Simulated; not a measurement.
# Ge2Ir2Ba, a composed functional: a self-consistent calculation at fixed positions

Program: an electronic-structure code (development build), plane waves with its own PAW datasets. The cell is a known structure type with other elements put in, then strained and with its atoms displaced. It was generated, and needn't be a real material.

## Input

Lengths are in Å, energies in eV and positions fractional. Keys for the starting density, mixing and convergence are left out.

```yaml
crystal:
  lattice:
    - [0.016453, 4.040439, -0.017071]
    - [3.939138, 0.016453, 0.039852]
    - [1.914312, 2.05564, -6.232186]
  atoms:
    - { symbol: Ge, position: [0.378589, 0.3348, 0.28257] }
    - { symbol: Ge, position: [0.700835, 0.711511, 0.652456] }
    - { symbol: Ir, position: [0.75837, 0.248605, 0.496273] }
    - { symbol: Ir, position: [0.295981, 0.777108, 0.487965] }
    - { symbol: Ba, position: [0.992816, 0.973766, 0.021164] }
kpoints:
  mp_grid: { grid: [5, 5, 3], shift: [0.0, 0.5, 0.5] }
magnetization:
  spin_polarized: false
scf:
  occupations: { method: cold, width: 0.0555 }
  lower_state_search: "off"
hamiltonian:
  pseudopotentials: { kind: paw }
  xc: { exchange: slater, correlation: pbe }
basis:
  ecutwfc: 420
```

## Result

- Free energy: -37224.9533 eV per cell, -7444.9907 eV per atom (its zero depends on the PAW datasets)
- Energy extrapolated to zero smearing: -37224.9532 eV per cell
- Valence electrons: 72
- k-points at the start of the run: 38
- Spin: not polarised

Electrons near each atom are the smooth valence density's integral over a sphere (radii in Å: Ge 1.40, Ir 1.40, Ba 1.40). The spheres may overlap, only waves up to 11 Å⁻¹ are summed, and the values aren't ionic charges.

| Atom | Electrons |
|---|---|
| Ge 1 | 13.73 |
| Ge 2 | 14.42 |
| Ir 3 | 16.58 |
| Ir 4 | 16.51 |
| Ba 5 | 7.38 |

Long-wave Fourier components of the smooth valence density, as the integral over the cell of the density times exp(-iG·r), in electrons:

| h k l | d, Å | Re | Im |
|---|---|---|---|
| 0 0 1 | 6.242 | -32.2 | -4.53 |
| 1 0 1 | 3.854 | -5.24 | -0.13 |
| 1 0 0 | 3.834 | -9.13 | 3.57 |
| 0 1 0 | 3.778 | -1.15 | 1.80 |
| 0 1 1 | 3.734 | -11.8 | -0.67 |
| 0 0 2 | 3.121 | 11.4 | -4.34 |
| 1 0 2 | 2.912 | 20.2 | 2.38 |
| 0 1 -1 | 2.890 | 18.4 | -5.29 |
| 1 0 -1 | 2.886 | 22.5 | -8.26 |
| 1 1 1 | 2.832 | 2.94 | 0.47 |
| 0 1 2 | 2.832 | 20.5 | 4.27 |
| 1 -1 0 | 2.808 | 2.74 | -0.58 |
| 1 1 0 | 2.587 | 8.89 | 0.38 |
| 1 -1 1 | 2.581 | 9.58 | -2.27 |

This state isn't known to be the ground state.
